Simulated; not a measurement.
# Se4I4As4, a composed functional: a self-consistent calculation at fixed positions

Program: an electronic-structure code (development build), plane waves with its own PAW datasets. The cell is strained, with displaced atoms. It was generated, and needn't be a real material.

## Input

Lengths are in Å, energies in eV and positions fractional. Keys for the starting density, mixing and convergence are left out.

```yaml
crystal:
  lattice:
    - [8.89528, -0.061118, -0.021249]
    - [-0.028965, 4.183215, -0.028426]
    - [-0.687386, -0.061619, 9.816643]
  atoms:
    - { symbol: Se, position: [0.078173, 0.044995, 0.180813] }
    - { symbol: Se, position: [0.403038, 0.573214, 0.323762] }
    - { symbol: Se, position: [0.891654, 0.9331, 0.834386] }
    - { symbol: Se, position: [0.606884, 0.457859, 0.675602] }
    - { symbol: I, position: [0.280618, 0.526148, 0.912252] }
    - { symbol: I, position: [0.23207, 0.957457, 0.59596] }
    - { symbol: I, position: [0.72411, 0.510809, 0.085537] }
    - { symbol: I, position: [0.796771, 0.012521, 0.431284] }
    - { symbol: As, position: [0.366095, 0.118818, 0.13334] }
    - { symbol: As, position: [0.12341, 0.654465, 0.377728] }
    - { symbol: As, position: [0.640682, 0.893159, 0.851492] }
    - { symbol: As, position: [0.848164, 0.332369, 0.64041] }
kpoints:
  mp_grid: { grid: [2, 4, 2], shift: [0.5, 0.5, 0.0] }
magnetization:
  spin_polarized: false
scf:
  occupations: { method: fermi_dirac, width: 0.0612 }
  lower_state_search: "off"
hamiltonian:
  pseudopotentials: { kind: paw }
  xc: { exchange: r2scan, correlation: pbesol }
basis:
  ecutwfc: 500
```

## Result

- Free energy: -71568.4131 eV per cell, -5964.0344 eV per atom (its zero depends on the PAW datasets)
- Energy extrapolated to zero smearing: -71568.4131 eV per cell
- Valence electrons: 192
- k-points at the start of the run: 8
- Spin: not polarised

Electrons near each atom are the smooth valence density's integral over a sphere (radii in Å: Se 1.40, I 1.40, As 1.40). The spheres may overlap, only waves up to 11 Å⁻¹ are summed, and the values aren't ionic charges.

| Atom | Electrons |
|---|---|
| Se 1 | 14.87 |
| Se 2 | 14.86 |
| Se 3 | 15.10 |
| Se 4 | 15.12 |
| I 5 | 15.05 |
| I 6 | 15.09 |
| I 7 | 15.04 |
| I 8 | 15.14 |
| As 9 | 13.58 |
| As 10 | 13.75 |
| As 11 | 13.91 |
| As 12 | 14.11 |

Long-wave Fourier components of the smooth valence density, as its integral over the cell times exp(-iG·r), in electrons:

| h k l | d, Å | Re | Im |
|---|---|---|---|
| 0 0 1 | 9.814 | -1.12 | 3.83 |
| 1 0 0 | 8.871 | 1.54 | 4.59 |
| 1 0 -1 | 6.832 | 19.7 | 3.46 |
| 1 0 1 | 6.356 | -41.7 | -3.16 |
| 0 0 2 | 4.907 | -12.0 | -1.09 |
| 2 0 0 | 4.436 | -37.8 | 5.99 |
| 1 0 -2 | 4.432 | 0.83 | -3.70 |
| 0 1 0 | 4.183 | 5.03 | 8.07 |
| 1 0 2 | 4.168 | 4.85 | 2.60 |
| 2 0 -1 | 4.157 | -2.00 | 13.2 |
| 2 0 1 | 3.937 | 2.92 | -10.9 |
| 0 1 -1 | 3.867 | -1.15 | -1.40 |
| 0 1 1 | 3.829 | -0.58 | 0.12 |
| 1 -1 0 | 3.805 | 18.6 | 0.65 |

This state isn't known to be the ground state.
